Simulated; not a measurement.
# P6CK2, a composed functional: a self-consistent calculation at fixed positions

Program: an electronic-structure code (development build), plane waves with its own PAW datasets. The cell is a known structure type with other elements put in, at an estimated volume. It was generated, and needn't be a real material.

## Input

Lengths are in Å, energies in eV and positions fractional. Keys for the starting density, mixing and convergence are left out.

```yaml
crystal:
  lattice:
    - [3.186031, 5.518364, 0.0]
    - [-3.186031, 5.518364, 0.0]
    - [0.0, 0.0, 4.997717]
  atoms:
    - { symbol: P, position: [0.1617, 0.6766, 0.7724] }
    - { symbol: P, position: [0.1617, 0.1617, 0.7724] }
    - { symbol: P, position: [0.6766, 0.1617, 0.7724] }
    - { symbol: P, position: [0.8383, 0.3234, 0.2276] }
    - { symbol: P, position: [0.3234, 0.8383, 0.2276] }
    - { symbol: P, position: [0.8383, 0.8383, 0.2276] }
    - { symbol: C, position: [0.0, 0.0, 0.0] }
    - { symbol: K, position: [0.3333, 0.3334, 0.3007] }
    - { symbol: K, position: [0.6667, 0.6666, 0.6993] }
kpoints:
  mp_grid: { grid: [3, 3, 4], shift: [0.0, 0.0, 0.0] }
magnetization:
  spin_polarized: false
scf:
  occupations: { method: gaussian, width: 0.1232 }
  lower_state_search: "off"
hamiltonian:
  pseudopotentials: { kind: paw }
  xc: { exchange: rpbe, correlation: pbe }
basis:
  ecutwfc: 420
```

## Result

- Free energy: -7881.2959 eV per cell, -875.6995 eV per atom (its zero depends on the PAW datasets)
- Energy extrapolated to zero smearing: -7881.2791 eV per cell
- Valence electrons: 52
- k-points at the start of the run: 14
- Spin: not polarised

Electrons near each atom are the smooth valence density's integral over a sphere (radii in Å: P 1.39, C 1.06, K 1.40). The spheres may overlap, only waves up to 11 Å⁻¹ are summed, and the values aren't ionic charges.

| Atom | Electrons |
|---|---|
| P 1 | 4.15 |
| P 2 | 4.15 |
| P 3 | 4.15 |
| P 4 | 4.15 |
| P 5 | 4.15 |
| P 6 | 4.15 |
| C 7 | 3.72 |
| K 8 | 7.97 |
| K 9 | 7.97 |

Long-wave Fourier components of the smooth valence density, as its integral over the cell times exp(-iG·r), in electrons:

| h k l | d, Å | Re | Im |
|---|---|---|---|
| 0 1 0 | 5.518 | 0.46 | 0.00 |
| 1 0 0 | 5.518 | 0.47 | 0.00 |
| 1 1 0 | 5.518 | 0.47 | 0.00 |
| 0 0 1 | 4.998 | 1.71 | 0.00 |
| 0 1 1 | 3.704 | -0.93 | 0.00 |
| 0 1 -1 | 3.704 | 10.8 | 0.00 |
| 1 0 1 | 3.704 | -0.94 | 0.00 |
| 1 0 -1 | 3.704 | 10.8 | 0.00 |
| 1 1 1 | 3.704 | 10.8 | 0.00 |
| 1 1 -1 | 3.704 | -0.94 | 0.00 |
| 1 2 0 | 3.186 | 9.08 | 0.00 |
| 1 -1 0 | 3.186 | 9.08 | 0.00 |
| 2 1 0 | 3.186 | 9.08 | 0.00 |
| 0 2 0 | 2.759 | -6.56 | 0.00 |

This state isn't known to be the ground state.
